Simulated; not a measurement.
# Mg6Bi2Te2, PBE0: a self-consistent calculation at fixed positions

Program: an electronic-structure code (development build), plane waves with its own PAW datasets. The cell is a known structure type with other elements put in, then strained and with its atoms displaced. It was generated, and needn't be a real material.

## Input

Lengths are in Å, energies in eV and positions fractional. Keys for the starting density, mixing and convergence are left out.

```yaml
crystal:
  lattice:
    - [6.564208, 0.14964, -0.032459]
    - [-3.152511, 5.631655, -0.01143]
    - [-0.11731, -3.834732, 6.430815]
  atoms:
    - { symbol: Mg, position: [0.525291, 0.445104, 0.787086] }
    - { symbol: Mg, position: [0.301692, 0.871791, 0.794067] }
    - { symbol: Mg, position: [0.93886, 0.228558, 0.758494] }
    - { symbol: Mg, position: [0.47463, 0.509617, 0.217285] }
    - { symbol: Mg, position: [0.69975, 0.140817, 0.227124] }
    - { symbol: Mg, position: [0.042444, 0.751127, 0.219973] }
    - { symbol: Bi, position: [0.341617, 0.690287, 0.02593] }
    - { symbol: Bi, position: [0.666673, 0.295123, 0.998051] }
    - { symbol: Te, position: [0.121702, 0.236184, 0.423341] }
    - { symbol: Te, position: [0.874641, 0.733716, 0.630533] }
kpoints:
  mp_grid: { grid: [2, 2, 2], shift: [0, 0, 0] }
magnetization:
  spin_polarized: false
scf:
  occupations: { method: fermi_dirac }
hamiltonian:
  pseudopotentials: { kind: paw }
  xc: pbe0
basis:
  ecutwfc: 420
```

## Result

The hybrid ran on the mesh above. Its free energy and density were then corrected to a 3×4×3 mesh, by adding the change that a PBE run showed between the two meshes.

- Free energy: -50303.1290 eV per cell, -5030.3129 eV per atom (its zero depends on the PAW datasets)
- Valence electrons: 122
- k-points at the start of the run: 8
- Spin: not polarised

Electrons near each atom are the smooth valence density's integral over a sphere (radii in Å: Mg 1.40, Bi 1.40, Te 1.40). The spheres may overlap, only waves up to 11 Å⁻¹ are summed, and the values aren't ionic charges.

| Atom | Electrons |
|---|---|
| Mg 1 | 9.14 |
| Mg 2 | 9.37 |
| Mg 3 | 9.11 |
| Mg 4 | 9.13 |
| Mg 5 | 9.36 |
| Mg 6 | 9.25 |
| Bi 7 | 13.53 |
| Bi 8 | 13.64 |
| Te 9 | 14.28 |
| Te 10 | 14.26 |

Long-wave Fourier components of the smooth valence density, as its integral over the cell times exp(-iG·r), in electrons:

| h k l | d, Å | Re | Im |
|---|---|---|---|
| 0 0 1 | 6.412 | 13.3 | 1.70 |
| 1 0 0 | 5.534 | 0.18 | 1.55 |
| 0 1 -1 | 5.481 | -3.00 | 2.46 |
| 1 -1 0 | 5.362 | -1.24 | -3.25 |
| 1 0 -1 | 4.996 | -24.6 | -2.31 |
| 0 1 0 | 4.885 | -11.6 | -3.05 |
| 1 -1 1 | 4.817 | -20.0 | 0.13 |
| 0 1 -2 | 3.693 | -25.8 | -8.83 |
| 1 0 1 | 3.679 | -28.7 | 3.36 |
| 1 -1 -1 | 3.648 | -31.9 | -3.61 |
| 1 1 -1 | 3.356 | 17.5 | 6.94 |
| 2 -1 0 | 3.279 | 15.7 | -1.77 |
| 1 -2 1 | 3.226 | 17.3 | -7.06 |
| 1 0 -2 | 3.226 | -15.3 | -3.04 |

This state isn't known to be the ground state.
